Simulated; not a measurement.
# Pr2Co2SiC, r2SCAN: a self-consistent calculation at fixed positions

Program: an electronic-structure code (development build), plane waves with its own PAW datasets. The cell matches entry 4338730 of the Crystallography Open Database, at 1.033 times its volume per atom.

## Input

Lengths are in Å, energies in eV and positions fractional. Keys for the starting density, mixing and convergence are left out.

```yaml
crystal:
  lattice:
    - [-2.023205, 3.086491, 4.543582]
    - [4.046411, 0.0, 0.0]
    - [2.023205, 3.086491, -4.543582]
  atoms:
    - { symbol: Pr, position: [0.30991, 0.80991, 0.69009] }
    - { symbol: Pr, position: [0.69009, 0.19009, 0.30991] }
    - { symbol: Co, position: [0.7956, 0.5, 0.7956] }
    - { symbol: Co, position: [0.2044, 0.5, 0.2044] }
    - { symbol: Si, position: [0.0, 0.0, 0.0] }
    - { symbol: C, position: [0.5, 0.5, 0.5] }
kpoints:
  mp_grid: { grid: [4, 5, 4], shift: [0.5, 0.5, 0.5] }
magnetization:
  spin_polarized: false
scf:
  occupations: { method: fermi_dirac }
  lower_state_search: standard
hamiltonian:
  pseudopotentials: { kind: paw }
  xc: r2scan
basis:
  ecutwfc: 500
```

## Result

- Free energy: -25050.8716 eV per cell, -4175.1453 eV per atom (its zero depends on the PAW datasets)
- Energy extrapolated to zero smearing: -25050.4904 eV per cell
- Valence electrons: 68
- k-points at the start of the run: 26
- Spin: not polarised

Electrons near each atom are the smooth valence density's integral over a sphere (radii in Å: Pr 1.40, Co 1.39, Si 1.40, C 1.06). The spheres may overlap, only waves up to 11 Å⁻¹ are summed, and the values aren't ionic charges.

| Atom | Electrons |
|---|---|
| Pr 1 | 10.38 |
| Pr 2 | 10.38 |
| Co 3 | 17.16 |
| Co 4 | 17.16 |
| Si 5 | 3.42 |
| C 6 | 3.88 |

Long-wave Fourier components of the smooth valence density, as its integral over the cell times exp(-iG·r), in electrons:

| h k l | d, Å | Re | Im |
|---|---|---|---|
| 0 0 1 | 5.106 | 1.00 | 0.00 |
| 1 0 0 | 5.106 | 1.00 | 0.00 |
| 1 0 -1 | 4.544 | 22.7 | 0.00 |
| 0 1 0 | 3.696 | -23.6 | 0.00 |
| 1 -1 -1 | 3.696 | -23.6 | 0.00 |
| 0 1 1 | 3.384 | -16.5 | 0.00 |
| 1 -1 0 | 3.384 | -16.5 | 0.00 |
| 1 0 1 | 3.087 | -6.33 | 0.00 |
| 1 0 -2 | 2.719 | 14.0 | 0.00 |
| 2 0 -1 | 2.719 | 14.0 | 0.00 |
| 0 1 -1 | 2.714 | 3.13 | 0.00 |
| 1 1 0 | 2.714 | 3.13 | 0.00 |
| 1 -1 -2 | 2.714 | 3.13 | 0.00 |
| 2 -1 -1 | 2.714 | 3.13 | 0.00 |

This state isn't known to be the ground state.
